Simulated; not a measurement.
# SiLiAl, a composed functional: a self-consistent calculation at fixed positions

Program: an electronic-structure code (development build), plane waves with its own PAW datasets. The cell is a known structure type with other elements put in, at an estimated volume. It was generated, and needn't be a real material.

## Input

Lengths are in Å, energies in eV and positions fractional. Keys for the starting density, mixing and convergence are left out.

```yaml
crystal:
  lattice:
    - [0.0, 2.90573, 2.90573]
    - [2.90573, 0.0, 2.90573]
    - [2.90573, 2.90573, 0.0]
  atoms:
    - { symbol: Si, position: [0.5, 0.5, 0.5] }
    - { symbol: Li, position: [0.75, 0.75, 0.75] }
    - { symbol: Al, position: [0.25, 0.25, 0.25] }
kpoints:
  mp_grid: { grid: [3, 3, 3], shift: [0, 0, 0] }
magnetization:
  spin_polarized: false
scf:
  occupations: { method: fermi_dirac, width: 0.0409 }
hamiltonian:
  pseudopotentials: { kind: paw }
  xc:
    exchange: pbe
    correlation: pbe
    exx: { coeff: 0.218, omega: 0.136 }
basis:
  ecutwfc: 420
```

## Result

The hybrid ran on the mesh above. Its free energy and density were then corrected to a 5×5×5 mesh, by adding the change that a PBE run showed between the two meshes.

- Free energy: -1379.4841 eV per cell, -459.8280 eV per atom (its zero depends on the PAW datasets)
- Valence electrons: 10
- k-points at the start of the run: 4
- Spin: not polarised

Electrons near each atom are the smooth valence density's integral over a sphere (radii in Å: Si 1.40, Li 1.40, Al 1.40). The spheres may overlap, only waves up to 11 Å⁻¹ are summed, and the values aren't ionic charges.

| Atom | Electrons |
|---|---|
| Si 1 | 3.55 |
| Li 2 | 3.01 |
| Al 3 | 2.17 |

Long-wave Fourier components of the smooth valence density, as its integral over the cell times exp(-iG·r), in electrons:

| h k l | d, Å | Re | Im |
|---|---|---|---|
| 0 0 1 | 3.355 | -1.52 | 1.22 |
| 0 1 0 | 3.355 | -1.52 | 1.22 |
| 1 0 0 | 3.355 | -1.52 | 1.22 |
| 1 1 1 | 3.355 | -1.52 | -1.22 |
| 0 1 1 | 2.906 | -1.22 | 0.00 |
| 1 0 1 | 2.906 | -1.22 | 0.00 |
| 1 1 0 | 2.906 | -1.22 | 0.00 |
| 0 1 -1 | 2.055 | 1.42 | 0.00 |
| 1 0 -1 | 2.055 | 1.42 | 0.00 |
| 1 1 2 | 2.055 | 1.42 | 0.00 |
| 1 2 1 | 2.055 | 1.42 | 0.00 |
| 1 -1 0 | 2.055 | 1.42 | 0.00 |
| 2 1 1 | 2.055 | 1.42 | 0.00 |
| 0 1 2 | 1.752 | 0.23 | -1.58 |

This state isn't known to be the ground state.
